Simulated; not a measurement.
# Eu2H2Ge2Co2, PBE: a self-consistent calculation at fixed positions

Program: an electronic-structure code (development build), plane waves with its own PAW datasets. The cell is a known structure type with other elements put in, at an estimated volume. It was generated, and needn't be a real material.

## Input

Lengths are in Å, energies in eV and positions fractional. Keys for the starting density, mixing and convergence are left out.

```yaml
crystal:
  lattice:
    - [8.17653745, 0.0, 0.0]
    - [-2.04413436, 3.54054913, 0.0]
    - [0.0, 0.0, 4.81159079]
  atoms:
    - { symbol: Eu, position: [0.0, 0.0, 0.0] }
    - { symbol: Eu, position: [0.5, 0.0, 0.0] }
    - { symbol: H, position: [0.33335, 0.3333, 0.9056] }
    - { symbol: H, position: [0.83335, 0.3333, 0.9056] }
    - { symbol: Ge, position: [0.16665, 0.6667, 0.4402] }
    - { symbol: Ge, position: [0.66665, 0.6667, 0.4402] }
    - { symbol: Co, position: [0.33335, 0.3333, 0.5585] }
    - { symbol: Co, position: [0.83335, 0.3333, 0.5585] }
kpoints:
  mp_grid: { grid: [3, 5, 4], shift: [0.5, 0.0, 0.5] }
magnetization:
  spin_polarized: true
scf:
  occupations: { method: fermi_dirac }
hamiltonian:
  pseudopotentials: { kind: paw }
  xc: pbe
basis:
  ecutwfc: 420
```

## Result

- Free energy: -36410.1599 eV per cell, -4551.2700 eV per atom (its zero depends on the PAW datasets)
- Energy extrapolated to zero smearing: -36410.0088 eV per cell
- Valence electrons: 98
- k-points at the start of the run: 30 (the crystal's symmetry wasn't imposed)
- Spin: collinear
- Total spin moment of the cell: about 0.0 μB

Electrons near each atom are the smooth valence density's integral over a sphere (radii in Å: Eu 1.40, H 0.66, Ge 1.40, Co 1.39). The spheres may overlap, only waves up to 11 Å⁻¹ are summed, and the values aren't ionic charges. The spin moments are the program's own, from other spheres that don't overlap.

| Atom | Electrons | Spin moment, μB |
|---|---|---|
| Eu 1 | 14.77 | -6.44 |
| Eu 2 | 14.77 | 6.44 |
| H 3 | 0.68 | 0.00 |
| H 4 | 0.68 | 0.00 |
| Ge 5 | 12.95 | 0.01 |
| Ge 6 | 12.95 | -0.01 |
| Co 7 | 16.65 | -0.23 |
| Co 8 | 16.65 | 0.23 |

Long-wave Fourier components of the smooth valence density, as its integral over the cell times exp(-iG·r), in electrons:

| h k l | d, Å | Re | Im |
|---|---|---|---|
| 0 0 1 | 4.812 | -22.4 | 3.00 |
| 0 1 0 | 3.541 | -2.84 | -6.70 |
| 2 0 0 | 3.541 | -2.84 | 6.70 |
| 2 -1 0 | 3.541 | -2.87 | -6.69 |
| 0 1 1 | 2.852 | 52.3 | 2.34 |
| 0 1 -1 | 2.852 | 23.8 | 5.03 |
| 2 0 1 | 2.852 | 23.8 | -5.03 |
| 2 0 -1 | 2.852 | 52.3 | -2.34 |
| 2 -1 1 | 2.852 | 52.3 | 2.33 |
| 2 -1 -1 | 2.852 | 23.8 | 5.03 |
| 0 0 2 | 2.406 | 44.3 | -2.26 |
| 2 1 0 | 2.044 | 47.5 | 0.00 |
| 2 -2 0 | 2.044 | 47.5 | 0.00 |
| 4 -1 0 | 2.044 | 47.5 | 0.00 |

This state isn't known to be the ground state.
